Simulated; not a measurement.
# Cu4Sn5Ho2, r2SCAN: a self-consistent calculation at fixed positions

Program: an electronic-structure code (development build), plane waves with its own PAW datasets. The cell is a known structure type with other elements put in, at an estimated volume. It was generated, and needn't be a real material.

## Input

Lengths are in Å, energies in eV and positions fractional. Keys for the starting density, mixing and convergence are left out.

```yaml
crystal:
  lattice:
    - [0.0, 4.441718, 0.0]
    - [4.441718, 0.0, 0.0]
    - [2.220859, 2.220859, -12.566825]
  atoms:
    - { symbol: Cu, position: [0.444, 0.444, 0.112] }
    - { symbol: Sn, position: [0.149, 0.149, 0.702] }
    - { symbol: Cu, position: [0.539, 0.539, 0.922] }
    - { symbol: Ho, position: [0.683, 0.683, 0.634] }
    - { symbol: Ho, position: [0.0, 0.0, 0.0] }
    - { symbol: Sn, position: [0.289, 0.789, 0.422] }
    - { symbol: Sn, position: [0.789, 0.289, 0.422] }
    - { symbol: Sn, position: [0.401, 0.901, 0.198] }
    - { symbol: Sn, position: [0.901, 0.401, 0.198] }
    - { symbol: Cu, position: [0.096, 0.596, 0.808] }
    - { symbol: Cu, position: [0.596, 0.096, 0.808] }
kpoints:
  mp_grid: { grid: [4, 4, 2], shift: [0.0, 0.0, 0.0] }
magnetization:
  spin_polarized: false
scf:
  occupations: { method: fermi_dirac, width: 0.0223 }
hamiltonian:
  pseudopotentials: { kind: paw }
  xc: r2scan
basis:
  ecutwfc: 500
```

## Result

- Free energy: -79375.0924 eV per cell, -7215.9175 eV per atom (its zero depends on the PAW datasets)
- Energy extrapolated to zero smearing: -79375.0325 eV per cell
- Valence electrons: 188
- k-points at the start of the run: 20 (the crystal's symmetry wasn't imposed)
- Spin: not polarised

Electrons near each atom are the smooth valence density's integral over a sphere (radii in Å: Cu 1.40, Sn 1.40, Ho 1.40). The spheres may overlap, only waves up to 11 Å⁻¹ are summed, and the values aren't ionic charges.

| Atom | Electrons |
|---|---|
| Cu 1 | 18.94 |
| Sn 2 | 12.45 |
| Cu 3 | 18.43 |
| Ho 4 | 18.88 |
| Ho 5 | 18.81 |
| Sn 6 | 12.19 |
| Sn 7 | 12.19 |
| Sn 8 | 12.41 |
| Sn 9 | 12.41 |
| Cu 10 | 18.53 |
| Cu 11 | 18.53 |

Long-wave Fourier components of the smooth valence density, as its integral over the cell times exp(-iG·r), in electrons:

| h k l | d, Å | Re | Im |
|---|---|---|---|
| 0 0 1 | 12.567 | 31.7 | 21.4 |
| 0 0 2 | 6.283 | -13.0 | 0.99 |
| 0 1 0 | 4.374 | -15.7 | 4.86 |
| 0 1 1 | 4.374 | -15.7 | -4.85 |
| 1 0 0 | 4.374 | -15.7 | 4.86 |
| 1 0 1 | 4.374 | -15.7 | -4.86 |
| 0 0 3 | 4.189 | -17.5 | -18.9 |
| 0 1 2 | 3.924 | 1.39 | 11.2 |
| 0 1 -1 | 3.924 | 1.39 | -11.2 |
| 1 0 2 | 3.924 | 1.39 | 11.2 |
| 1 0 -1 | 3.924 | 1.39 | -11.2 |
| 0 1 3 | 3.329 | -0.56 | -0.89 |
| 0 1 -2 | 3.329 | -0.57 | 0.89 |
| 1 0 3 | 3.329 | -0.57 | -0.89 |

This state isn't known to be the ground state.
